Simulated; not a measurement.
# AmO2, PBE +U: a self-consistent calculation at fixed positions

Program: an electronic-structure code (development build), plane waves with its own PAW datasets. The cell is a known structure type with other elements put in, at an estimated volume. It was generated, and needn't be a real material.

## Input

Lengths are in Å, energies in eV and positions fractional. Keys for the starting density, mixing and convergence are left out.

```yaml
crystal:
  lattice:
    - [0.0, 2.71947303, 2.71947303]
    - [2.71947303, 0.0, 2.71947303]
    - [2.71947303, 2.71947303, 0.0]
  symmetry: { detect: false, time_reversal: true }
  atoms:
    - { symbol: Am, position: [0.0, 0.0, 0.0], spin: 5.0 }
    - { symbol: O, position: [0.25, 0.25, 0.25] }
    - { symbol: O, position: [0.75, 0.75, 0.75] }
kpoints:
  mp_grid: { grid: [6, 6, 6], shift: [0.0, 0.0, 0.0] }
magnetization:
  spin_polarized: true
scf:
  occupations: { method: gaussian, width: 0.0112 }
hamiltonian:
  pseudopotentials: { kind: paw }
  xc: pbe
  hubbard:
    projectors: all-electron-ortho-atomic
    sites: [{ species: Am, l: f, u_eff: 5.38 }]
basis:
  ecutwfc: 420
```

## Result

- Free energy: -16751.3795 eV per cell, -5583.7932 eV per atom (its zero depends on the PAW datasets)
- Energy extrapolated to zero smearing: -16751.3795 eV per cell
- Valence electrons: 29
- k-points at the start of the run: 112
- Spin: collinear
- Total spin moment of the cell: about 5.0 μB

Electrons near each atom are the smooth valence density's integral over a sphere (radii in Å: Am 1.40, O 0.95). The spheres may overlap, only waves up to 11 Å⁻¹ are summed, and the values aren't ionic charges. The spin moments are the program's own, from other spheres that don't overlap.

| Atom | Electrons | Spin moment, μB |
|---|---|---|
| Am 1 | 14.40 | 5.20 |
| O 2 | 5.66 | -0.38 |
| O 3 | 5.66 | -0.38 |

Eigenvalues of the Hubbard occupation matrices (spin up; spin down):

- Am 1 5f: 0.14 0.92 0.92 0.92 0.99 0.99 0.99; 0.01 0.01 0.01 0.02 0.02 0.02 0.06

Long-wave Fourier components of the smooth valence density, as the integral over the cell of the density times exp(-iG·r), in electrons:

| h k l | d, Å | Re | Im |
|---|---|---|---|
| 0 0 1 | 3.140 | 9.04 | 0.00 |
| 0 1 0 | 3.140 | 9.04 | 0.00 |
| 1 0 0 | 3.140 | 9.04 | 0.00 |
| 1 1 1 | 3.140 | 9.04 | 0.00 |
| 0 1 1 | 2.720 | -0.79 | 0.00 |
| 1 0 1 | 2.720 | -0.79 | 0.00 |
| 1 1 0 | 2.720 | -0.79 | 0.00 |
| 0 1 -1 | 1.923 | 9.91 | 0.00 |
| 1 0 -1 | 1.923 | 9.91 | 0.00 |
| 1 1 2 | 1.923 | 9.91 | 0.00 |
| 1 2 1 | 1.923 | 9.91 | 0.00 |
| 1 -1 0 | 1.923 | 9.91 | 0.00 |
| 2 1 1 | 1.923 | 9.91 | 0.00 |
| 0 1 2 | 1.640 | 2.78 | 0.00 |

This state isn't known to be the ground state. An open f shell has many self-consistent states, and a run often ends in a higher one.
